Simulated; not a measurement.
# Rb3Au3AsSb, PBE with spin-orbit coupling: a self-consistent calculation at fixed positions

Program: an electronic-structure code (development build), plane waves with its own PAW datasets. The cell is a crystal's, with a point defect. It was generated, and needn't be a real material.

## Input

Lengths are in Å, energies in eV and positions fractional. Keys for the starting density, mixing and convergence are left out.

```yaml
crystal:
  lattice:
    - [3.190124, 5.525861, 0.000176]
    - [-3.190639, 5.526158, 0.000126]
    - [-3.190411, 1.842344, 7.160041]
  atoms:
    - { symbol: Rb, position: [0.506151, 0.011081, 0.50336] }
    - { symbol: Rb, position: [0.083913, 0.833652, 0.244021] }
    - { symbol: Rb, position: [0.920201, 0.152447, 0.75306] }
    - { symbol: Au, position: [0.501233, 0.497373, 0.003241] }
    - { symbol: Au, position: [0.000733, 0.492509, 0.991178] }
    - { symbol: Au, position: [0.535375, 0.971888, 0.008749] }
    - { symbol: As, position: [0.259879, 0.487451, 0.762085] }
    - { symbol: Sb, position: [0.792105, 0.467476, 0.284012] }
kpoints:
  mp_grid: { grid: [4, 4, 3], shift: [0.0, 0.5, 0.5] }
magnetization:
  noncollinear: true
  spin_orbit: true
scf:
  occupations: { method: fermi_dirac, width: 0.0921 }
hamiltonian:
  pseudopotentials: { kind: paw_fr }
  xc: pbe
basis:
  ecutwfc: 420
```

## Result

- Free energy: -60710.6454 eV per cell, -7588.8307 eV per atom (its zero depends on the PAW datasets)
- Energy extrapolated to zero smearing: -60710.6452 eV per cell
- Valence electrons: 114
- k-points at the start of the run: 24
- Spin: spinor wavefunctions, with every site's spin moment under 0.01 μB

Electrons near each atom are the smooth valence density's integral over a sphere (radii in Å: Rb 1.40, Au 1.40, As 1.40, Sb 1.40). The spheres may overlap, only waves up to 11 Å⁻¹ are summed, and the values aren't ionic charges.

| Atom | Electrons |
|---|---|
| Rb 1 | 7.44 |
| Rb 2 | 7.48 |
| Rb 3 | 7.48 |
| Au 4 | 17.80 |
| Au 5 | 17.85 |
| Au 6 | 17.82 |
| As 7 | 14.12 |
| Sb 8 | 13.23 |

Long-wave Fourier components of the smooth valence density, as its integral over the cell times exp(-iG·r), in electrons:

| h k l | d, Å | Re | Im |
|---|---|---|---|
| 0 0 1 | 7.160 | 43.2 | 0.44 |
| 0 1 1 | 5.352 | -11.2 | 0.99 |
| 1 1 0 | 5.352 | -11.9 | 1.90 |
| 1 0 0 | 5.351 | -8.33 | 2.72 |
| 1 1 1 | 4.914 | -27.3 | 3.32 |
| 0 1 0 | 4.914 | -27.2 | -1.84 |
| 1 0 -1 | 4.913 | -27.4 | 1.66 |
| 0 1 2 | 3.851 | 8.12 | -5.08 |
| 1 0 1 | 3.851 | 7.74 | -1.84 |
| 1 1 -1 | 3.851 | 8.60 | 2.61 |
| 0 0 2 | 3.580 | 14.5 | 5.02 |
| 1 1 2 | 3.392 | -22.2 | -2.20 |
| 0 1 -1 | 3.392 | -23.4 | 4.38 |
| 1 0 -2 | 3.392 | -24.9 | 0.92 |

This state isn't known to be the ground state.
